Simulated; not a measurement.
# Eu2N2, PBE: a self-consistent calculation at fixed positions

Program: an electronic-structure code (development build), plane waves with its own PAW datasets. The cell is strained, with displaced atoms. It was generated, and needn't be a real material.

## Input

Lengths are in Å, energies in eV and positions fractional. Keys for the starting density, mixing and convergence are left out.

```yaml
crystal:
  lattice:
    - [-2.499574, 4.822392, 2.435634]
    - [2.552431, 0.02438, 2.439731]
    - [2.556593, 2.429597, 0.020218]
  atoms:
    - { symbol: Eu, position: [0.9926, 0.011566, 0.975899] }
    - { symbol: Eu, position: [0.506401, 0.488947, 0.006891] }
    - { symbol: "N", position: [0.250459, 0.772685, 0.480665] }
    - { symbol: "N", position: [0.764424, 0.249179, 0.473501] }
kpoints:
  mp_grid: { grid: [3, 6, 6], shift: [0.0, 0.0, 0.5] }
magnetization:
  spin_polarized: true
scf:
  occupations: { method: fermi_dirac }
hamiltonian:
  pseudopotentials: { kind: paw }
  xc: pbe
basis:
  ecutwfc: 420
```

## Result

- Free energy: -18304.6313 eV per cell, -4576.1578 eV per atom (its zero depends on the PAW datasets)
- Energy extrapolated to zero smearing: -18304.5263 eV per cell
- Valence electrons: 44
- k-points at the start of the run: 54
- Spin: collinear
- Total spin moment of the cell: about 12.0 μB

Electrons near each atom are the smooth valence density's integral over a sphere (radii in Å: Eu 1.40, N 1.02). The spheres may overlap, only waves up to 11 Å⁻¹ are summed, and the values aren't ionic charges. The spin moments are the program's own, from other spheres that don't overlap.

| Atom | Electrons | Spin moment, μB |
|---|---|---|
| Eu 1 | 14.97 | 6.00 |
| Eu 2 | 14.94 | 6.08 |
| N 3 | 4.78 | -0.38 |
| N 4 | 4.85 | -0.33 |

Long-wave Fourier components of the smooth valence density, as its integral over the cell times exp(-iG·r), in electrons:

| h k l | d, Å | Re | Im |
|---|---|---|---|
| 1 0 0 | 5.655 | 0.41 | 1.19 |
| 0 1 1 | 3.057 | -0.74 | 0.48 |
| 0 1 0 | 2.937 | 0.51 | -1.39 |
| 1 0 1 | 2.927 | -0.31 | 2.61 |
| 1 1 1 | 2.867 | 11.7 | 0.83 |
| 0 0 1 | 2.836 | 11.6 | 0.02 |
| 1 -1 0 | 2.829 | 11.5 | -0.06 |
| 2 0 0 | 2.827 | 11.6 | 0.74 |
| 1 -1 -1 | 2.541 | 22.2 | -1.54 |
| 1 1 0 | 2.429 | 21.1 | -0.65 |
| 2 0 1 | 2.414 | 20.6 | 1.19 |
| 1 0 -1 | 2.267 | -0.38 | -0.71 |
| 2 -1 0 | 2.256 | -0.84 | 2.22 |
| 2 1 1 | 2.243 | -0.06 | 1.55 |

This state isn't known to be the ground state.
